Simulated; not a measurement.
# IrMg4As3, r2SCAN: a self-consistent calculation at fixed positions

Program: an electronic-structure code (development build), plane waves with its own PAW datasets. The cell is a known structure type with other elements put in, at an estimated volume. It was generated, and needn't be a real material.

## Input

Lengths are in Å, energies in eV and positions fractional. Keys for the starting density, mixing and convergence are left out.

```yaml
crystal:
  lattice:
    - [4.518187, 0.0, 0.0]
    - [0.0, 4.518187, 0.0]
    - [0.0, 0.0, 8.440676]
  atoms:
    - { symbol: Ir, position: [0.0, 0.0, 0.0] }
    - { symbol: Mg, position: [0.0, 0.5, 0.3176] }
    - { symbol: Mg, position: [0.5, 0.0, 0.3176] }
    - { symbol: Mg, position: [0.0, 0.5, 0.6824] }
    - { symbol: Mg, position: [0.5, 0.0, 0.6824] }
    - { symbol: As, position: [0.0, 0.0, 0.5] }
    - { symbol: As, position: [0.5, 0.5, 0.1427] }
    - { symbol: As, position: [0.5, 0.5, 0.8573] }
kpoints:
  mp_grid: { grid: [4, 4, 2], shift: [0.0, 0.0, 0.0] }
magnetization:
  spin_polarized: false
scf:
  occupations: { method: gaussian, width: 0.0874 }
  lower_state_search: "off"
hamiltonian:
  pseudopotentials: { kind: paw }
  xc: r2scan
basis:
  ecutwfc: 500
```

## Result

- Free energy: -34246.4823 eV per cell, -4280.8103 eV per atom (its zero depends on the PAW datasets)
- Energy extrapolated to zero smearing: -34246.4757 eV per cell
- Valence electrons: 102
- k-points at the start of the run: 12
- Spin: not polarised

Electrons near each atom are the smooth valence density's integral over a sphere (radii in Å: Ir 1.40, Mg 1.40, As 1.40). The spheres may overlap, only waves up to 11 Å⁻¹ are summed, and the values aren't ionic charges.

| Atom | Electrons |
|---|---|
| Ir 1 | 15.47 |
| Mg 2 | 8.93 |
| Mg 3 | 8.93 |
| Mg 4 | 8.93 |
| Mg 5 | 8.93 |
| As 6 | 14.30 |
| As 7 | 14.08 |
| As 8 | 14.08 |

Long-wave Fourier components of the smooth valence density, as its integral over the cell times exp(-iG·r), in electrons:

| h k l | d, Å | Re | Im |
|---|---|---|---|
| 0 0 1 | 8.441 | 4.03 | 0.00 |
| 0 1 0 | 4.518 | 1.12 | 0.00 |
| 1 0 0 | 4.518 | 1.12 | 0.00 |
| 0 0 2 | 4.220 | -1.77 | 0.00 |
| 0 1 1 | 3.983 | -14.0 | 0.00 |
| 0 1 -1 | 3.983 | -14.0 | 0.00 |
| 1 0 1 | 3.983 | -14.0 | 0.00 |
| 1 0 -1 | 3.983 | -14.0 | 0.00 |
| 1 1 0 | 3.195 | 13.1 | 0.00 |
| 1 -1 0 | 3.195 | 13.1 | 0.00 |
| 0 1 2 | 3.084 | 25.2 | 0.00 |
| 0 1 -2 | 3.084 | 25.2 | 0.00 |
| 1 0 2 | 3.084 | 25.2 | 0.00 |
| 1 0 -2 | 3.084 | 25.2 | 0.00 |

This state isn't known to be the ground state.
